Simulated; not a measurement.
# Eu4Pd4Sn4, a composed functional: a self-consistent calculation at fixed positions

Program: an electronic-structure code (development build), plane waves with its own PAW datasets. The cell is a known structure type with other elements put in, at an estimated volume. It was generated, and needn't be a real material.

## Input

Lengths are in Å, energies in eV and positions fractional. Keys for the starting density, mixing and convergence are left out.

```yaml
crystal:
  lattice:
    - [6.411709, 0.0, 0.0]
    - [0.0, 6.365029, 0.0]
    - [-2.563179, 0.0, 7.278529]
  atoms:
    - { symbol: Eu, position: [0.31761, 0.13482, 0.11322] }
    - { symbol: Eu, position: [0.18239, 0.63482, 0.38678] }
    - { symbol: Eu, position: [0.68239, 0.86518, 0.88678] }
    - { symbol: Eu, position: [0.81761, 0.36518, 0.61322] }
    - { symbol: Pd, position: [0.92589, 0.10156, 0.314] }
    - { symbol: Pd, position: [0.57411, 0.60156, 0.186] }
    - { symbol: Pd, position: [0.07411, 0.89844, 0.686] }
    - { symbol: Pd, position: [0.42589, 0.39844, 0.814] }
    - { symbol: Sn, position: [0.31759, 0.13233, 0.55401] }
    - { symbol: Sn, position: [0.18241, 0.63233, 0.94599] }
    - { symbol: Sn, position: [0.68241, 0.86767, 0.44599] }
    - { symbol: Sn, position: [0.81759, 0.36767, 0.05401] }
kpoints:
  mp_grid: { grid: [3, 3, 3], shift: [0.5, 0.5, 0.0] }
magnetization:
  spin_polarized: false
scf:
  occupations: { method: fermi_dirac }
  lower_state_search: "off"
hamiltonian:
  pseudopotentials: { kind: paw }
  xc: { exchange: { pbe: 0.23, slater: 0.77 }, correlation: pbesol }
basis:
  ecutwfc: 420
```

## Result

- Free energy: -85142.3993 eV per cell, -7095.1999 eV per atom (its zero depends on the PAW datasets)
- Energy extrapolated to zero smearing: -85140.5660 eV per cell
- Valence electrons: 196
- k-points at the start of the run: 10
- Spin: not polarised

Electrons near each atom are the smooth valence density's integral over a sphere (radii in Å: Eu 1.40, Pd 1.40, Sn 1.40). The spheres may overlap, only waves up to 11 Å⁻¹ are summed, and the values aren't ionic charges.

| Atom | Electrons |
|---|---|
| Eu 1 | 14.66 |
| Eu 2 | 14.66 |
| Eu 3 | 14.66 |
| Eu 4 | 14.66 |
| Pd 5 | 17.39 |
| Pd 6 | 17.39 |
| Pd 7 | 17.39 |
| Pd 8 | 17.39 |
| Sn 9 | 12.47 |
| Sn 10 | 12.47 |
| Sn 11 | 12.47 |
| Sn 12 | 12.47 |

Long-wave Fourier components of the smooth valence density, as the integral over the cell of the density times exp(-iG·r), in electrons:

| h k l | d, Å | Re | Im |
|---|---|---|---|
| 1 0 -1 | 5.668 | -28.5 | 0.00 |
| 0 1 1 | 4.791 | -20.7 | 0.00 |
| 0 1 -1 | 4.791 | -20.7 | 0.00 |
| 1 1 0 | 4.384 | 16.4 | 0.00 |
| 1 -1 0 | 4.384 | 16.4 | 0.00 |
| 1 1 -1 | 4.233 | 17.4 | 0.00 |
| 1 -1 -1 | 4.233 | -17.4 | 0.00 |
| 1 0 1 | 4.039 | -11.7 | 0.00 |
| 0 0 2 | 3.639 | -0.94 | 0.00 |
| 1 1 1 | 3.410 | -24.6 | 0.00 |
| 1 -1 1 | 3.410 | 24.6 | 0.00 |
| 1 1 -2 | 3.205 | 16.8 | 0.00 |
| 1 -1 -2 | 3.205 | 16.8 | 0.00 |
| 0 2 0 | 3.183 | 5.86 | 0.00 |

This state isn't known to be the ground state. Spin polarisation was switched off, and a magnetic state may lie much lower.
